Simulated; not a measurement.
# Na2AuO4, a composed functional: a self-consistent calculation at fixed positions

Program: an electronic-structure code (development build), plane waves with its own PAW datasets. The cell is a crystal's, with a point defect. It was generated, and needn't be a real material.

## Input

Lengths are in Å, energies in eV and positions fractional. Keys for the starting density, mixing and convergence are left out.

```yaml
crystal:
  lattice:
    - [3.769876, 0.100622, 0.05814]
    - [1.738058, -5.2986, 0.122149]
    - [-0.084846, 0.093055, -5.593191]
  atoms:
    - { symbol: Na, position: [0.325268, 0.364505, 0.772719] }
    - { symbol: Na, position: [0.67802, 0.615971, 0.253005] }
    - { symbol: Au, position: [0.97999, 0.050766, 0.751776] }
    - { symbol: O, position: [0.114789, 0.765683, 0.009231] }
    - { symbol: O, position: [0.859429, 0.235039, 0.504898] }
    - { symbol: O, position: [0.885024, 0.245883, 0.005433] }
    - { symbol: O, position: [0.132564, 0.756392, 0.495246] }
kpoints:
  mp_grid: { grid: [5, 4, 3], shift: [0.5, 0.5, 0.5] }
magnetization:
  spin_polarized: false
scf:
  occupations: { method: fermi_dirac }
  lower_state_search: "off"
hamiltonian:
  pseudopotentials: { kind: paw }
  xc: { exchange: r2scan, correlation: pbe }
basis:
  ecutwfc: 500
```

## Result

- Free energy: -18402.9308 eV per cell, -2628.9901 eV per atom (its zero depends on the PAW datasets)
- Energy extrapolated to zero smearing: -18402.8177 eV per cell
- Valence electrons: 61
- k-points at the start of the run: 30
- Spin: not polarised

Electrons near each atom are the smooth valence density's integral over a sphere (radii in Å: Na 1.40, Au 1.40, O 0.95). The spheres may overlap, only waves up to 11 Å⁻¹ are summed, and the values aren't ionic charges.

| Atom | Electrons |
|---|---|
| Na 1 | 8.52 |
| Na 2 | 8.28 |
| Au 3 | 18.99 |
| O 4 | 5.43 |
| O 5 | 5.73 |
| O 6 | 5.75 |
| O 7 | 5.45 |

Long-wave Fourier components of the smooth valence density, as its integral over the cell times exp(-iG·r), in electrons:

| h k l | d, Å | Re | Im |
|---|---|---|---|
| 0 0 1 | 5.589 | 1.16 | 15.3 |
| 0 1 0 | 5.341 | 5.35 | -5.55 |
| 0 1 -1 | 3.931 | -15.6 | -14.7 |
| 0 1 1 | 3.795 | 14.4 | 12.5 |
| 1 0 0 | 3.613 | 20.4 | 1.85 |
| 1 1 0 | 3.491 | 22.5 | -2.54 |
| 1 0 -1 | 3.060 | -9.61 | -12.2 |
| 1 1 -1 | 3.017 | 9.13 | -9.97 |
| 1 0 1 | 3.009 | 10.8 | 9.88 |
| 1 1 1 | 2.907 | -11.0 | 10.4 |
| 0 0 2 | 2.794 | -6.59 | 1.53 |
| 0 2 0 | 2.670 | -8.16 | -6.14 |
| 1 -1 0 | 2.661 | 10.4 | 3.46 |
| 1 2 0 | 2.519 | 10.0 | -3.53 |

This state isn't known to be the ground state.
